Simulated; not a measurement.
# P2Ge3O8, r2SCAN: a self-consistent calculation at fixed positions

Program: an electronic-structure code (development build), plane waves with its own PAW datasets. The cell is a known structure type with other elements put in, at an estimated volume. It was generated, and needn't be a real material.

## Input

Lengths are in Å, energies in eV and positions fractional. Keys for the starting density, mixing and convergence are left out.

```yaml
crystal:
  lattice:
    - [1.855043, -4.667454, 0.0]
    - [1.855043, -1.965085, -4.23362]
    - [6.799375, 0.0, 0.0]
  atoms:
    - { symbol: P, position: [0.588, 0.588, 0.236] }
    - { symbol: P, position: [0.412, 0.412, 0.764] }
    - { symbol: Ge, position: [0.0, 0.0, 0.0] }
    - { symbol: O, position: [0.721, 0.247, 0.311] }
    - { symbol: O, position: [0.721, 0.721, 0.311] }
    - { symbol: O, position: [0.247, 0.721, 0.311] }
    - { symbol: O, position: [0.279, 0.753, 0.689] }
    - { symbol: O, position: [0.753, 0.279, 0.689] }
    - { symbol: O, position: [0.279, 0.279, 0.689] }
    - { symbol: O, position: [0.667, 0.667, 0.999] }
    - { symbol: O, position: [0.333, 0.333, 0.001] }
    - { symbol: Ge, position: [0.792, 0.792, 0.624] }
    - { symbol: Ge, position: [0.208, 0.208, 0.376] }
kpoints:
  mp_grid: { grid: [4, 4, 3], shift: [0.0, 0.0, 0.0] }
magnetization:
  spin_polarized: false
scf:
  occupations: { method: cold, width: 0.1238 }
  lower_state_search: "off"
hamiltonian:
  pseudopotentials: { kind: paw }
  xc: r2scan
basis:
  ecutwfc: 500
```

## Result

- Free energy: -18972.8536 eV per cell, -1459.4503 eV per atom (its zero depends on the PAW datasets)
- Energy extrapolated to zero smearing: -18972.8536 eV per cell
- Valence electrons: 100
- k-points at the start of the run: 17
- Spin: not polarised

Electrons near each atom are the smooth valence density's integral over a sphere (radii in Å: P 1.39, Ge 1.40, O 0.95). The spheres may overlap, only waves up to 11 Å⁻¹ are summed, and the values aren't ionic charges.

| Atom | Electrons |
|---|---|
| P 1 | 11.90 |
| P 2 | 11.90 |
| Ge 3 | 12.22 |
| O 4 | 6.04 |
| O 5 | 6.04 |
| O 6 | 6.04 |
| O 7 | 6.04 |
| O 8 | 6.04 |
| O 9 | 6.04 |
| O 10 | 6.01 |
| O 11 | 6.01 |
| Ge 12 | 12.35 |
| Ge 13 | 12.35 |

Long-wave Fourier components of the smooth valence density, as its integral over the cell times exp(-iG·r), in electrons:

| h k l | d, Å | Re | Im |
|---|---|---|---|
| 0 0 1 | 6.150 | -5.90 | 0.00 |
| 0 1 0 | 4.234 | 3.41 | 0.00 |
| 1 0 0 | 4.234 | 3.41 | 0.00 |
| 1 1 1 | 4.234 | 3.41 | 0.00 |
| 0 1 1 | 3.934 | -0.32 | 0.00 |
| 1 1 0 | 3.934 | -0.32 | 0.00 |
| 1 0 1 | 3.934 | -0.32 | 0.00 |
| 0 1 -1 | 3.164 | 5.48 | 0.00 |
| 1 0 -1 | 3.164 | 5.48 | 0.00 |
| 1 1 2 | 3.164 | 5.48 | 0.00 |
| 0 0 2 | 3.075 | -3.95 | 0.00 |
| 1 0 2 | 2.814 | 21.4 | 0.00 |
| 1 1 -1 | 2.814 | 21.4 | 0.00 |
| 0 1 2 | 2.814 | 21.4 | 0.00 |

This state isn't known to be the ground state.
